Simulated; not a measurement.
# O2Sb4Ba4Mn4, PBE +U: a self-consistent calculation at fixed positions

Program: an electronic-structure code (development build), plane waves with its own PAW datasets. The cell matches entry 7221468 of the Crystallography Open Database, at 0.986 times its volume per atom.

## Input

Lengths are in Å, energies in eV and positions fractional. Keys for the starting density, mixing and convergence are left out.

```yaml
crystal:
  lattice:
    - [4.68849388, 0.0, 0.0]
    - [-2.34424694, 4.06035515, 0.0]
    - [0.0, 0.0, 19.94849625]
  atoms:
    - { symbol: O, position: [0.3333, 0.6667, 0.75] }
    - { symbol: O, position: [0.6666, 0.3333, 0.25] }
    - { symbol: Sb, position: [0.3333, 0.6667, 0.3873] }
    - { symbol: Sb, position: [0.6666, 0.3333, 0.8873] }
    - { symbol: Sb, position: [0.3333, 0.6667, 0.1127] }
    - { symbol: Sb, position: [0.6667, 0.3334, 0.6127] }
    - { symbol: Ba, position: [0.0, 0.0, 0.25] }
    - { symbol: Ba, position: [0.0, 0.0, 0.75] }
    - { symbol: Ba, position: [0.0, 0.0, 0.0] }
    - { symbol: Ba, position: [0.0, 0.0, 0.5] }
    - { symbol: Mn, position: [0.3333, 0.6667, 0.6495], spin: 4.5 }
    - { symbol: Mn, position: [0.6666, 0.3333, 0.1495], spin: 4.5 }
    - { symbol: Mn, position: [0.3333, 0.6667, 0.8505], spin: 4.5 }
    - { symbol: Mn, position: [0.6667, 0.3334, 0.3505], spin: 4.5 }
kpoints:
  mp_grid: { grid: [5, 5, 1], shift: [0.0, 0.0, 0.5] }
magnetization:
  spin_polarized: true
scf:
  occupations: { method: fermi_dirac }
  lower_state_search: full
hamiltonian:
  pseudopotentials: { kind: paw }
  xc: pbe
  hubbard: { projectors: atomic, sites: [{ species: Mn, l: d, u_eff: 4.33 }] }
basis:
  ecutwfc: 420
```

## Result

- Free energy: -66470.1603 eV per cell, -4747.8686 eV per atom (its zero depends on the PAW datasets)
- Energy extrapolated to zero smearing: -66470.1536 eV per cell
- Valence electrons: 172
- k-points at the start of the run: 13
- Spin: collinear
- Total spin moment of the cell: about 0.0 μB

Electrons near each atom are the smooth valence density's integral over a sphere (radii in Å: O 0.95, Sb 1.40, Ba 1.40, Mn 1.40). The spheres may overlap, only waves up to 11 Å⁻¹ are summed, and the values aren't ionic charges. The spin moments are the program's own, from other spheres that don't overlap.

| Atom | Electrons | Spin moment, μB |
|---|---|---|
| O 1 | 5.69 | 0.00 |
| O 2 | 5.69 | 0.00 |
| Sb 3 | 13.27 | -0.04 |
| Sb 4 | 13.27 | -0.04 |
| Sb 5 | 13.27 | 0.04 |
| Sb 6 | 13.27 | 0.04 |
| Ba 7 | 7.41 | 0.00 |
| Ba 8 | 7.41 | 0.00 |
| Ba 9 | 7.36 | 0.00 |
| Ba 10 | 7.36 | 0.00 |
| Mn 11 | 14.07 | -3.88 |
| Mn 12 | 14.07 | -3.88 |
| Mn 13 | 14.07 | 3.88 |
| Mn 14 | 14.07 | 3.88 |

Long-wave Fourier components of the smooth valence density, as its integral over the cell times exp(-iG·r), in electrons:

| h k l | d, Å | Re | Im |
|---|---|---|---|
| 0 0 2 | 9.974 | -20.5 | 0.00 |
| 0 0 4 | 4.987 | -51.4 | 0.00 |
| 0 1 0 | 4.060 | -30.1 | 0.01 |
| 1 0 0 | 4.060 | -30.1 | -0.01 |
| 1 -1 0 | 4.060 | -30.1 | -0.02 |
| 0 1 1 | 3.979 | -17.3 | 0.00 |
| 0 1 -1 | 3.979 | 17.3 | 0.00 |
| 1 0 1 | 3.979 | 17.3 | 0.00 |
| 1 0 -1 | 3.979 | -17.3 | -0.01 |
| 1 -1 1 | 3.979 | -17.3 | 0.00 |
| 1 -1 -1 | 3.979 | 17.3 | 0.00 |
| 0 1 2 | 3.761 | 8.73 | 0.00 |
| 0 1 -2 | 3.761 | 8.73 | 0.00 |
| 1 0 2 | 3.761 | 8.73 | 0.00 |

This state isn't known to be the ground state.
